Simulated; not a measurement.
# F6K2Co, PBE: a self-consistent calculation at fixed positions

Program: an electronic-structure code (development build), plane waves with its own PAW datasets. The cell is a known structure type with other elements put in, then strained and with its atoms displaced. It was generated, and needn't be a real material.

## Input

Lengths are in Å, energies in eV and positions fractional. Keys for the starting density, mixing and convergence are left out.

```yaml
crystal:
  lattice:
    - [5.7893, -0.000668, -0.019721]
    - [-2.895229, 4.967481, -0.006718]
    - [-0.015843, -0.015379, 4.626591]
  atoms:
    - { symbol: F, position: [0.155908, 0.842859, 0.228526] }
    - { symbol: F, position: [0.135253, 0.315787, 0.202213] }
    - { symbol: F, position: [0.675042, 0.871547, 0.255332] }
    - { symbol: F, position: [0.829488, 0.166263, 0.786979] }
    - { symbol: F, position: [0.342747, 0.195857, 0.760003] }
    - { symbol: F, position: [0.86462, 0.669579, 0.756044] }
    - { symbol: K, position: [0.325931, 0.646713, 0.706803] }
    - { symbol: K, position: [0.654119, 0.340509, 0.282226] }
    - { symbol: Co, position: [0.015567, 0.014359, 0.002926] }
kpoints:
  mp_grid: { grid: [4, 4, 4], shift: [0.0, 0.0, 0.0] }
magnetization:
  spin_polarized: false
scf:
  occupations: { method: fermi_dirac }
  lower_state_search: "off"
hamiltonian:
  pseudopotentials: { kind: paw }
  xc: pbe
basis:
  ecutwfc: 420
```

## Result

- Free energy: -13054.4693 eV per cell, -1450.4966 eV per atom (its zero depends on the PAW datasets)
- Energy extrapolated to zero smearing: -13054.3439 eV per cell
- Valence electrons: 77
- k-points at the start of the run: 36
- Spin: not polarised

Electrons near each atom are the smooth valence density's integral over a sphere (radii in Å: F 0.96, K 1.40, Co 1.39). The spheres may overlap, only waves up to 11 Å⁻¹ are summed, and the values aren't ionic charges.

| Atom | Electrons |
|---|---|
| F 1 | 6.63 |
| F 2 | 6.68 |
| F 3 | 6.59 |
| F 4 | 6.61 |
| F 5 | 6.61 |
| F 6 | 6.60 |
| K 7 | 7.82 |
| K 8 | 7.82 |
| Co 9 | 17.13 |

Long-wave Fourier components of the smooth valence density, as its integral over the cell times exp(-iG·r), in electrons:

| h k l | d, Å | Re | Im |
|---|---|---|---|
| 1 -1 0 | 5.002 | 14.1 | 0.03 |
| 1 0 0 | 5.001 | 16.2 | -1.13 |
| 0 1 0 | 4.967 | 14.4 | -3.49 |
| 0 0 1 | 4.626 | 15.9 | -0.16 |
| 1 0 -1 | 3.412 | 15.3 | -1.49 |
| 1 -1 -1 | 3.401 | 13.4 | 0.81 |
| 0 1 -1 | 3.397 | 14.4 | -0.23 |
| 1 -1 1 | 3.392 | 14.4 | 0.94 |
| 1 0 1 | 3.381 | 17.4 | -2.39 |
| 0 1 1 | 3.374 | 14.8 | -7.33 |
| 2 -1 0 | 2.895 | 10.5 | -3.28 |
| 1 -2 0 | 2.875 | 10.2 | 4.54 |
| 1 1 0 | 2.874 | 11.5 | 1.27 |
| 2 -2 0 | 2.501 | -12.1 | -2.29 |

This state isn't known to be the ground state.
